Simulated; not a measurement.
# Li8Ca4, r2SCAN: a self-consistent calculation at fixed positions

Program: an electronic-structure code (development build), plane waves with its own PAW datasets. The cell is strained, with displaced atoms. It was generated, and needn't be a real material.

## Input

Lengths are in Å, energies in eV and positions fractional. Keys for the starting density, mixing and convergence are left out.

```yaml
crystal:
  lattice:
    - [6.387653, 0.011815, -0.004711]
    - [-3.183595, 5.518551, -0.024248]
    - [-0.007681, -0.050083, 10.42423]
  atoms:
    - { symbol: Li, position: [0.215502, 0.37555, 0.218933] }
    - { symbol: Li, position: [0.901293, 0.201975, 0.764756] }
    - { symbol: Li, position: [0.696241, 0.85072, 0.24136] }
    - { symbol: Li, position: [0.767475, 0.635168, 0.780005] }
    - { symbol: Li, position: [0.138797, 0.842004, 0.257852] }
    - { symbol: Li, position: [0.315741, 0.143288, 0.739198] }
    - { symbol: Ca, position: [0.346997, 0.674805, 0.068111] }
    - { symbol: Ca, position: [0.647978, 0.350269, 0.577096] }
    - { symbol: Ca, position: [0.3176, 0.633563, 0.437597] }
    - { symbol: Ca, position: [0.682121, 0.301589, 0.954365] }
    - { symbol: Li, position: [0.037466, 0.007984, 0.023337] }
    - { symbol: Li, position: [0.015021, 0.027276, 0.504694] }
kpoints:
  mp_grid: { grid: [3, 3, 2], shift: [0.0, 0.5, 0.0] }
magnetization:
  spin_polarized: false
scf:
  occupations: { method: fermi_dirac, width: 0.0774 }
  lower_state_search: "off"
hamiltonian:
  pseudopotentials: { kind: paw }
  xc: r2scan
basis:
  ecutwfc: 500
```

## Result

- Free energy: -8921.7836 eV per cell, -743.4820 eV per atom (its zero depends on the PAW datasets)
- Energy extrapolated to zero smearing: -8921.6955 eV per cell
- Valence electrons: 64
- k-points at the start of the run: 10
- Spin: not polarised

Electrons near each atom are the smooth valence density's integral over a sphere (radii in Å: Li 1.40, Ca 1.40). The spheres may overlap, only waves up to 11 Å⁻¹ are summed, and the values aren't ionic charges.

| Atom | Electrons |
|---|---|
| Li 1 | 2.69 |
| Li 2 | 2.51 |
| Li 3 | 2.54 |
| Li 4 | 2.56 |
| Li 5 | 2.53 |
| Li 6 | 2.55 |
| Ca 7 | 8.42 |
| Ca 8 | 8.38 |
| Ca 9 | 8.34 |
| Ca 10 | 8.36 |
| Li 11 | 2.48 |
| Li 12 | 2.44 |

Long-wave Fourier components of the smooth valence density, as its integral over the cell times exp(-iG·r), in electrons:

| h k l | d, Å | Re | Im |
|---|---|---|---|
| 0 0 1 | 10.424 | 1.72 | -0.81 |
| 1 0 0 | 5.539 | -8.51 | -1.35 |
| 0 1 0 | 5.524 | -9.66 | -1.67 |
| 1 -1 0 | 5.521 | -6.17 | 1.11 |
| 0 0 2 | 5.212 | 11.8 | -3.37 |
| 1 0 -1 | 4.904 | 13.5 | 2.42 |
| 0 1 -1 | 4.901 | -11.8 | -0.26 |
| 1 -1 1 | 4.886 | 10.1 | 0.94 |
| 1 0 1 | 4.879 | -13.2 | 1.85 |
| 1 -1 -1 | 4.872 | -16.6 | 1.33 |
| 0 1 1 | 4.862 | 16.8 | -0.38 |
| 0 1 -2 | 3.809 | -5.26 | -1.77 |
| 1 0 -2 | 3.807 | -6.11 | -2.62 |
| 1 -1 2 | 3.797 | -9.49 | -1.13 |

This state isn't known to be the ground state.
